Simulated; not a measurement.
# B6Th, ωPBEh: a self-consistent calculation at fixed positions

Program: an electronic-structure code (development build), plane waves with its own PAW datasets. The cell is strained, with displaced atoms. It was generated, and needn't be a real material.

## Input

Lengths are in Å, energies in eV and positions fractional. Keys for the starting density, mixing and convergence are left out.

```yaml
crystal:
  lattice:
    - [4.092835, 0.062155, -0.039019]
    - [0.062155, 4.059127, 0.057097]
    - [-0.039019, 0.057097, 4.091803]
  atoms:
    - { symbol: B, position: [0.234544, 0.505366, 0.497459] }
    - { symbol: B, position: [0.500838, 0.187344, 0.498299] }
    - { symbol: B, position: [0.820429, 0.480728, 0.452579] }
    - { symbol: B, position: [0.516461, 0.808424, 0.496698] }
    - { symbol: B, position: [0.506819, 0.4994, 0.208872] }
    - { symbol: B, position: [0.468157, 0.476116, 0.824961] }
    - { symbol: Th, position: [0.959733, 0.004661, 0.952987] }
kpoints:
  mp_grid: { grid: [3, 3, 3], shift: [0, 0, 0] }
magnetization:
  spin_polarized: false
scf:
  occupations: { method: fermi_dirac, width: 0.0142 }
hamiltonian:
  pseudopotentials: { kind: paw }
  xc: wpbeh
basis:
  ecutwfc: 420
```

## Result

The hybrid ran on the mesh above. Its free energy and density were then corrected to a 5×5×5 mesh, by adding the change that a PBE run showed between the two meshes.

- Free energy: -14160.5938 eV per cell, -2022.9420 eV per atom (its zero depends on the PAW datasets)
- Valence electrons: 30
- k-points at the start of the run: 14
- Spin: not polarised

Electrons near each atom are the smooth valence density's integral over a sphere (radii in Å: B 1.15, Th 1.40). The spheres may overlap, only waves up to 11 Å⁻¹ are summed, and the values aren't ionic charges.

| Atom | Electrons |
|---|---|
| B 1 | 3.92 |
| B 2 | 3.85 |
| B 3 | 3.52 |
| B 4 | 3.71 |
| B 5 | 4.00 |
| B 6 | 3.57 |
| Th 7 | 8.51 |

Long-wave Fourier components of the smooth valence density, as its integral over the cell times exp(-iG·r), in electrons:

| h k l | d, Å | Re | Im |
|---|---|---|---|
| 1 0 0 | 4.091 | -0.97 | 1.30 |
| 0 0 1 | 4.090 | -0.62 | 0.99 |
| 0 1 0 | 4.056 | -0.38 | -0.66 |
| 1 1 0 | 2.926 | 4.43 | 1.42 |
| 0 1 1 | 2.922 | 4.20 | 1.55 |
| 1 0 -1 | 2.921 | 3.98 | -0.22 |
| 1 0 1 | 2.864 | 4.54 | 1.79 |
| 0 1 -1 | 2.840 | 3.57 | -1.64 |
| 1 -1 0 | 2.837 | 4.00 | 1.25 |
| 1 1 1 | 2.387 | 3.05 | 0.93 |
| 1 1 -1 | 2.373 | 4.49 | -0.12 |
| 1 -1 -1 | 2.369 | 4.29 | -0.30 |
| 1 -1 1 | 2.295 | 2.96 | 0.78 |
| 2 0 0 | 2.045 | 2.37 | 0.97 |

This state isn't known to be the ground state.
